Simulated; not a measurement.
# Bi8Rh4C, a composed functional: a self-consistent calculation at fixed positions

Program: an electronic-structure code (development build), plane waves with its own PAW datasets. The cell is a crystal's, with a point defect. It was generated, and needn't be a real material.

## Input

Lengths are in Å, energies in eV and positions fractional. Keys for the starting density, mixing and convergence are left out.

```yaml
crystal:
  lattice:
    - [6.639638, 0.009756, -0.003391]
    - [-1.873839, 6.677599, 0.144058]
    - [-1.302121, -2.078069, 6.658887]
  atoms:
    - { symbol: Bi, position: [0.262588, 0.678483, 0.98549] }
    - { symbol: Bi, position: [0.771849, 0.322986, 0.999789] }
    - { symbol: Bi, position: [0.221152, 0.17474, 0.959006] }
    - { symbol: Bi, position: [0.757981, 0.841027, 0.041515] }
    - { symbol: Bi, position: [0.282985, 0.081748, 0.4792] }
    - { symbol: Bi, position: [0.765259, 0.954986, 0.54408] }
    - { symbol: Bi, position: [0.260923, 0.538554, 0.466542] }
    - { symbol: Bi, position: [0.770795, 0.440313, 0.532209] }
    - { symbol: Rh, position: [0.470159, 0.90158, 0.770913] }
    - { symbol: Rh, position: [0.521519, 0.094221, 0.203476] }
    - { symbol: Rh, position: [0.458144, 0.452987, 0.787423] }
    - { symbol: Rh, position: [0.544746, 0.555334, 0.225641] }
    - { symbol: C, position: [0.058413, 0.841444, 0.723953] }
kpoints:
  mp_grid: { grid: [3, 3, 3], shift: [0.5, 0.0, 0.5] }
magnetization:
  spin_polarized: false
scf:
  occupations: { method: fermi_dirac }
  lower_state_search: "off"
hamiltonian:
  pseudopotentials: { kind: paw }
  xc: { exchange: pbe, correlation: pbe }
basis:
  ecutwfc: 420
```

## Result

- Free energy: -125031.9805 eV per cell, -9617.8447 eV per atom (its zero depends on the PAW datasets)
- Energy extrapolated to zero smearing: -125031.8797 eV per cell
- Valence electrons: 192
- k-points at the start of the run: 14
- Spin: not polarised

Electrons near each atom are the smooth valence density's integral over a sphere (radii in Å: Bi 1.40, Rh 1.40, C 1.06). The spheres may overlap, only waves up to 11 Å⁻¹ are summed, and the values aren't ionic charges.

| Atom | Electrons |
|---|---|
| Bi 1 | 12.97 |
| Bi 2 | 12.84 |
| Bi 3 | 12.92 |
| Bi 4 | 12.91 |
| Bi 5 | 12.85 |
| Bi 6 | 12.80 |
| Bi 7 | 12.89 |
| Bi 8 | 12.81 |
| Rh 9 | 16.38 |
| Rh 10 | 16.36 |
| Rh 11 | 16.42 |
| Rh 12 | 16.31 |
| C 13 | 3.34 |

Long-wave Fourier components of the smooth valence density, as its integral over the cell times exp(-iG·r), in electrons:

| h k l | d, Å | Re | Im |
|---|---|---|---|
| 0 0 1 | 6.701 | 12.0 | 6.71 |
| 0 1 0 | 6.420 | -1.30 | -0.78 |
| 1 0 0 | 6.181 | -52.8 | -1.52 |
| 0 1 -1 | 5.452 | 7.19 | -1.59 |
| 1 -1 0 | 5.402 | 3.83 | 2.62 |
| 1 0 -1 | 5.267 | -18.9 | -3.81 |
| 1 -1 1 | 4.224 | -5.89 | 2.34 |
| 1 -1 -1 | 4.187 | 4.63 | 3.77 |
| 0 1 1 | 4.103 | -4.20 | 4.06 |
| 1 0 1 | 4.054 | 2.59 | 4.21 |
| 1 1 -1 | 3.966 | 0.28 | -6.81 |
| 1 1 0 | 3.875 | 3.66 | 0.17 |
| 0 1 -2 | 3.379 | -3.39 | 1.42 |
| 0 0 2 | 3.351 | 19.6 | -3.13 |

This state isn't known to be the ground state.
